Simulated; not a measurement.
# Eu2Ir2In7, a composed functional: a self-consistent calculation at fixed positions

Program: an electronic-structure code (development build), plane waves with its own PAW datasets. The cell is a crystal's, with a point defect. It was generated, and needn't be a real material.

## Input

Lengths are in Å, energies in eV and positions fractional. Keys for the starting density, mixing and convergence are left out.

```yaml
crystal:
  lattice:
    - [4.523633, -0.028595, 0.034421]
    - [2.315281, -8.401768, 0.117722]
    - [-0.055124, 0.086089, -7.301872]
  atoms:
    - { symbol: Eu, position: [0.352048, 0.253493, 0.711798] }
    - { symbol: Eu, position: [0.62756, 0.754432, 0.241418] }
    - { symbol: Ir, position: [0.725259, 0.55977, 0.734711] }
    - { symbol: Ir, position: [0.329364, 0.43574, 0.272604] }
    - { symbol: In, position: [0.164574, 0.655647, 0.952105] }
    - { symbol: In, position: [0.867362, 0.366258, 0.462125] }
    - { symbol: In, position: [0.837909, 0.386626, 0.047548] }
    - { symbol: In, position: [0.154027, 0.649579, 0.556323] }
    - { symbol: In, position: [0.590561, 0.850856, 0.73541] }
    - { symbol: In, position: [0.335601, 0.119927, 0.254987] }
    - { symbol: In, position: [0.038074, 0.9859, 0.974559] }
kpoints:
  mp_grid: { grid: [4, 2, 3], shift: [0.0, 0.5, 0.0] }
magnetization:
  spin_polarized: false
scf:
  occupations: { method: fermi_dirac }
  lower_state_search: "off"
hamiltonian:
  pseudopotentials: { kind: paw }
  xc: { exchange: { pbe: 0.69, rpw86: 0.31 }, correlation: pbe }
basis:
  ecutwfc: 420
```

## Result

- Free energy: -80767.6447 eV per cell, -7342.5132 eV per atom (its zero depends on the PAW datasets)
- Energy extrapolated to zero smearing: -80766.7706 eV per cell
- Valence electrons: 159
- k-points at the start of the run: 12
- Spin: not polarised

Electrons near each atom are the smooth valence density's integral over a sphere (radii in Å: Eu 1.40, Ir 1.40, In 1.40). The spheres may overlap, only waves up to 11 Å⁻¹ are summed, and the values aren't ionic charges.

| Atom | Electrons |
|---|---|
| Eu 1 | 14.73 |
| Eu 2 | 14.73 |
| Ir 3 | 16.16 |
| Ir 4 | 15.93 |
| In 5 | 11.61 |
| In 6 | 11.78 |
| In 7 | 11.55 |
| In 8 | 11.66 |
| In 9 | 11.65 |
| In 10 | 11.51 |
| In 11 | 11.50 |

Long-wave Fourier components of the smooth valence density, as its integral over the cell times exp(-iG·r), in electrons:

| h k l | d, Å | Re | Im |
|---|---|---|---|
| 0 1 0 | 8.385 | -32.3 | 4.94 |
| 0 0 1 | 7.300 | 3.60 | 2.78 |
| 0 1 -1 | 5.571 | 21.9 | 6.81 |
| 0 1 1 | 5.442 | 3.01 | 5.59 |
| 1 1 0 | 4.381 | -19.6 | -9.54 |
| 1 0 0 | 4.353 | -5.93 | -5.96 |
| 0 2 0 | 4.193 | -4.95 | 4.03 |
| 1 1 -1 | 3.791 | 13.0 | -2.69 |
| 1 0 -1 | 3.753 | 18.6 | -2.86 |
| 1 0 1 | 3.725 | 1.02 | 5.07 |
| 1 1 1 | 3.723 | 12.9 | -4.50 |
| 0 2 -1 | 3.673 | 1.25 | 3.37 |
| 0 0 2 | 3.650 | -24.0 | -5.34 |
| 0 2 1 | 3.599 | 19.2 | -2.59 |

This state isn't known to be the ground state.
